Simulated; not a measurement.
# N8, a composed functional: a self-consistent calculation at fixed positions

Program: an electronic-structure code (development build), plane waves with its own PAW datasets. The cell matches entry 9008571 of the Crystallography Open Database, at 1.000 times its volume per atom.

## Input

Lengths are in Å, energies in eV and positions fractional. Keys for the starting density, mixing and convergence are left out.

```yaml
crystal:
  lattice:
    - [5.644, 0.0, 0.0]
    - [0.0, 5.644, 0.0]
    - [0.0, 0.0, 5.644]
  atoms:
    - { symbol: "N", position: [0.054, 0.054, 0.054] }
    - { symbol: "N", position: [0.446, 0.946, 0.554] }
    - { symbol: "N", position: [0.554, 0.446, 0.946] }
    - { symbol: "N", position: [0.946, 0.554, 0.446] }
    - { symbol: "N", position: [0.946, 0.946, 0.946] }
    - { symbol: "N", position: [0.554, 0.054, 0.446] }
    - { symbol: "N", position: [0.446, 0.554, 0.054] }
    - { symbol: "N", position: [0.054, 0.446, 0.554] }
kpoints:
  mp_grid: { grid: [3, 3, 3], shift: [0.5, 0.5, 0.5] }
magnetization:
  spin_polarized: false
scf:
  occupations: { method: fermi_dirac }
  lower_state_search: "off"
hamiltonian:
  pseudopotentials: { kind: paw }
  xc: { exchange: r2scan, correlation: pbe }
basis:
  ecutwfc: 500
```

## Result

- Free energy: -3078.3251 eV per cell, -384.7906 eV per atom (its zero depends on the PAW datasets)
- Energy extrapolated to zero smearing: -3078.3251 eV per cell
- Valence electrons: 40
- k-points at the start of the run: 4
- Spin: not polarised

Electrons near each atom are the smooth valence density's integral over a sphere (radii in Å: N 1.02). The spheres may overlap, only waves up to 11 Å⁻¹ are summed, and the values aren't ionic charges.

| Atom | Electrons |
|---|---|
| N 1 | 5.72 |
| N 2 | 5.72 |
| N 3 | 5.72 |
| N 4 | 5.72 |
| N 5 | 5.72 |
| N 6 | 5.72 |
| N 7 | 5.72 |
| N 8 | 5.72 |

Long-wave Fourier components of the smooth valence density, as its integral over the cell times exp(-iG·r), in electrons:

| h k l | d, Å | Re | Im |
|---|---|---|---|
| 1 1 1 | 3.259 | 23.1 | 0.00 |
| 1 1 -1 | 3.259 | 23.1 | 0.00 |
| 1 -1 1 | 3.259 | 23.1 | 0.00 |
| 1 -1 -1 | 3.259 | 23.1 | 0.00 |
| 0 0 2 | 2.822 | 19.0 | 0.00 |
| 0 2 0 | 2.822 | 19.0 | 0.00 |
| 2 0 0 | 2.822 | 19.0 | 0.00 |
| 0 2 1 | 2.524 | -5.00 | 0.00 |
| 0 2 -1 | 2.524 | 5.00 | 0.00 |
| 1 0 2 | 2.524 | -5.00 | 0.00 |
| 1 0 -2 | 2.524 | 5.00 | 0.00 |
| 2 1 0 | 2.524 | -5.00 | 0.00 |
| 2 -1 0 | 2.524 | 5.00 | 0.00 |
| 1 1 2 | 2.304 | -4.12 | 0.00 |

This state isn't known to be the ground state.
